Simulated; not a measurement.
# Pd5CsS, PBE0: a self-consistent calculation at fixed positions

Program: an electronic-structure code (development build), plane waves with its own PAW datasets. The cell is a known structure type with other elements put in, at an estimated volume. It was generated, and needn't be a real material.

## Input

Lengths are in Å, energies in eV and positions fractional. Keys for the starting density, mixing and convergence are left out.

```yaml
crystal:
  lattice:
    - [4.205149, 0.0, 0.0]
    - [0.0, 4.205149, 0.0]
    - [0.0, 0.0, 7.38572]
  atoms:
    - { symbol: Pd, position: [0.5, 0.0, 0.7262] }
    - { symbol: Pd, position: [0.0, 0.5, 0.7262] }
    - { symbol: Pd, position: [0.5, 0.0, 0.2738] }
    - { symbol: Pd, position: [0.0, 0.5, 0.2738] }
    - { symbol: Pd, position: [0.0, 0.0, 0.0] }
    - { symbol: Cs, position: [0.5, 0.5, 0.0] }
    - { symbol: S, position: [0.0, 0.0, 0.5] }
kpoints:
  mp_grid: { grid: [3, 3, 2], shift: [0, 0, 0] }
magnetization:
  spin_polarized: false
scf:
  occupations: { method: fermi_dirac }
hamiltonian:
  pseudopotentials: { kind: paw }
  xc: pbe0
basis:
  ecutwfc: 420
```

## Result

The hybrid ran on the mesh above. Its free energy and density were then corrected to a 4×4×3 mesh, by adding the change that a PBE run showed between the two meshes.

- Free energy: -41448.8948 eV per cell, -5921.2707 eV per atom (its zero depends on the PAW datasets)
- Valence electrons: 105
- k-points at the start of the run: 6
- Spin: not polarised

Electrons near each atom are the smooth valence density's integral over a sphere (radii in Å: Pd 1.40, Cs 1.40, S 1.32). The spheres may overlap, only waves up to 11 Å⁻¹ are summed, and the values aren't ionic charges.

| Atom | Electrons |
|---|---|
| Pd 1 | 17.23 |
| Pd 2 | 17.23 |
| Pd 3 | 17.23 |
| Pd 4 | 17.23 |
| Pd 5 | 17.33 |
| Cs 6 | 6.89 |
| S 7 | 5.15 |

Long-wave Fourier components of the smooth valence density, as its integral over the cell times exp(-iG·r), in electrons:

| h k l | d, Å | Re | Im |
|---|---|---|---|
| 0 0 1 | 7.386 | 8.86 | 0.00 |
| 0 1 0 | 4.205 | 13.2 | 0.00 |
| 1 0 0 | 4.205 | 13.2 | 0.00 |
| 0 0 2 | 3.693 | -30.4 | 0.00 |
| 0 1 1 | 3.654 | 5.93 | 0.00 |
| 0 1 -1 | 3.654 | 5.93 | 0.00 |
| 1 0 1 | 3.654 | 5.93 | 0.00 |
| 1 0 -1 | 3.654 | 5.93 | 0.00 |
| 1 1 0 | 2.974 | -29.5 | 0.00 |
| 1 -1 0 | 2.974 | -29.5 | 0.00 |
| 0 1 2 | 2.775 | 10.8 | 0.00 |
| 0 1 -2 | 2.775 | 10.8 | 0.00 |
| 1 0 2 | 2.775 | 10.8 | 0.00 |
| 1 0 -2 | 2.775 | 10.8 | 0.00 |

This state isn't known to be the ground state.
